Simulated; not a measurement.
# Zr4N4Se2, PBE: a self-consistent calculation at fixed positions

Program: an electronic-structure code (development build), plane waves with its own PAW datasets. The cell is a known structure type with other elements put in, then strained and with its atoms displaced. It was generated, and needn't be a real material.

## Input

Lengths are in Å, energies in eV and positions fractional. Keys for the starting density, mixing and convergence are left out.

```yaml
crystal:
  lattice:
    - [3.738338, 0.011242, -0.009492]
    - [-1.859434, 3.248289, 0.012611]
    - [-0.033696, 0.032238, 13.123182]
  atoms:
    - { symbol: Zr, position: [0.35241, 0.635561, 0.894076] }
    - { symbol: Zr, position: [0.655083, 0.33955, 0.416197] }
    - { symbol: Zr, position: [0.260543, 0.609023, 0.590259] }
    - { symbol: Zr, position: [0.621721, 0.357029, 0.088062] }
    - { symbol: "N", position: [0.450767, 0.749077, 0.095852] }
    - { symbol: "N", position: [0.678865, 0.37484, 0.587351] }
    - { symbol: "N", position: [0.349631, 0.629556, 0.423375] }
    - { symbol: "N", position: [0.687807, 0.265744, 0.932319] }
    - { symbol: Se, position: [0.965921, 0.045536, 0.224717] }
    - { symbol: Se, position: [0.99459, 0.051162, 0.733036] }
kpoints:
  mp_grid: { grid: [6, 6, 2], shift: [0.5, 0.0, 0.5] }
magnetization:
  spin_polarized: false
scf:
  occupations: { method: fermi_dirac }
  lower_state_search: "off"
hamiltonian:
  pseudopotentials: { kind: paw }
  xc: pbe
basis:
  ecutwfc: 420
```

## Result

- Free energy: -29219.6993 eV per cell, -2921.9699 eV per atom (its zero depends on the PAW datasets)
- Energy extrapolated to zero smearing: -29219.6589 eV per cell
- Valence electrons: 100
- k-points at the start of the run: 36
- Spin: not polarised

Electrons near each atom are the smooth valence density's integral over a sphere (radii in Å: Zr 1.40, N 1.02, Se 1.40). The spheres may overlap, only waves up to 11 Å⁻¹ are summed, and the values aren't ionic charges.

| Atom | Electrons |
|---|---|
| Zr 1 | 10.00 |
| Zr 2 | 10.32 |
| Zr 3 | 10.56 |
| Zr 4 | 10.73 |
| N 5 | 5.02 |
| N 6 | 5.05 |
| N 7 | 5.02 |
| N 8 | 4.96 |
| Se 9 | 15.08 |
| Se 10 | 15.18 |

Long-wave Fourier components of the smooth valence density, as the integral over the cell of the density times exp(-iG·r), in electrons:

| h k l | d, Å | Re | Im |
|---|---|---|---|
| 0 0 1 | 13.123 | -0.01 | 1.06 |
| 0 0 2 | 6.561 | -2.65 | -8.56 |
| 0 0 3 | 4.374 | -4.86 | -1.67 |
| 0 0 4 | 3.281 | -3.83 | 11.6 |
| 0 1 0 | 3.254 | -0.54 | -8.44 |
| 1 0 0 | 3.250 | 1.29 | 3.74 |
| 1 -1 0 | 3.233 | 6.20 | 10.6 |
| 0 1 1 | 3.162 | 1.46 | -1.64 |
| 1 0 -1 | 3.156 | -11.9 | -0.60 |
| 0 1 -1 | 3.155 | 8.79 | 1.83 |
| 1 0 1 | 3.153 | 4.32 | 6.44 |
| 1 -1 -1 | 3.144 | 7.00 | 3.06 |
| 1 -1 1 | 3.134 | -3.06 | 0.11 |
| 0 1 2 | 2.921 | -29.2 | -0.74 |

This state isn't known to be the ground state.
